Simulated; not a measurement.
# SAlH, r2SCAN: a self-consistent calculation at fixed positions

Program: an electronic-structure code (development build), plane waves with its own PAW datasets. The system is an isolated atom, molecule or cluster in a periodic box.

## Input

Lengths are in Å, energies in eV and positions fractional. Keys for the starting density, mixing and convergence are left out.

```yaml
crystal:
  lattice:
    - [9.246843, 0.0, 0.0]
    - [0.0, 9.18919, 0.0]
    - [0.0, 0.0, 10.972133]
  atoms:
    - { symbol: S, position: [0.44001988, 0.470605221, 0.579442284] }
    - { symbol: Al, position: [0.508894802, 0.452376293, 0.379348453], spin: 2.0 }
    - { symbol: H, position: [0.55998012, 0.547623707, 0.620651547] }
kpoints:
  mp_grid: { grid: [1, 1, 1], shift: [0.0, 0.0, 0.0] }
magnetization:
  spin_polarized: true
scf:
  occupations: { method: gaussian, width: 0.0297 }
hamiltonian:
  pseudopotentials: { kind: paw }
  xc: r2scan
basis:
  ecutwfc: 500
```

## Result

- Free energy: -1460.9774 eV per cell, -486.9925 eV per atom (its zero depends on the PAW datasets)
- Energy extrapolated to zero smearing: -1460.9774 eV per cell
- Valence electrons: 10
- k-points at the start of the run: 1
- Spin: collinear, with every site's spin moment under 0.01 μB

Electrons near each atom are the smooth valence density's integral over a sphere (radii in Å: S 1.32, Al 1.40, H 0.66). The spheres may overlap, only waves up to 11 Å⁻¹ are summed, and the values aren't ionic charges.

| Atom | Electrons |
|---|---|
| S 1 | 5.45 |
| Al 2 | 1.74 |
| H 3 | 0.70 |

Long-wave Fourier components of the smooth valence density, as its integral over the cell times exp(-iG·r), in electrons:

| h k l | d, Å | Re | Im |
|---|---|---|---|
| 0 0 1 | 10.972 | -7.48 | 1.68 |
| 1 0 0 | 9.247 | -8.50 | -1.64 |
| 0 1 0 | 9.189 | -8.67 | -1.50 |
| 1 0 1 | 7.071 | 7.28 | -0.03 |
| 1 0 -1 | 7.071 | 5.49 | 2.88 |
| 0 1 1 | 7.045 | 6.44 | -0.58 |
| 0 1 -1 | 7.045 | 6.65 | 2.74 |
| 1 1 0 | 6.518 | 7.07 | 2.76 |
| 1 -1 0 | 6.518 | 7.69 | 0.20 |
| 1 1 1 | 5.604 | -6.01 | -1.02 |
| 1 1 -1 | 5.604 | -4.65 | -3.41 |
| 1 -1 1 | 5.604 | -6.71 | 1.32 |
| 1 -1 -1 | 5.604 | -4.97 | -2.02 |
| 0 0 2 | 5.486 | 2.62 | -3.31 |

This state isn't known to be the ground state.
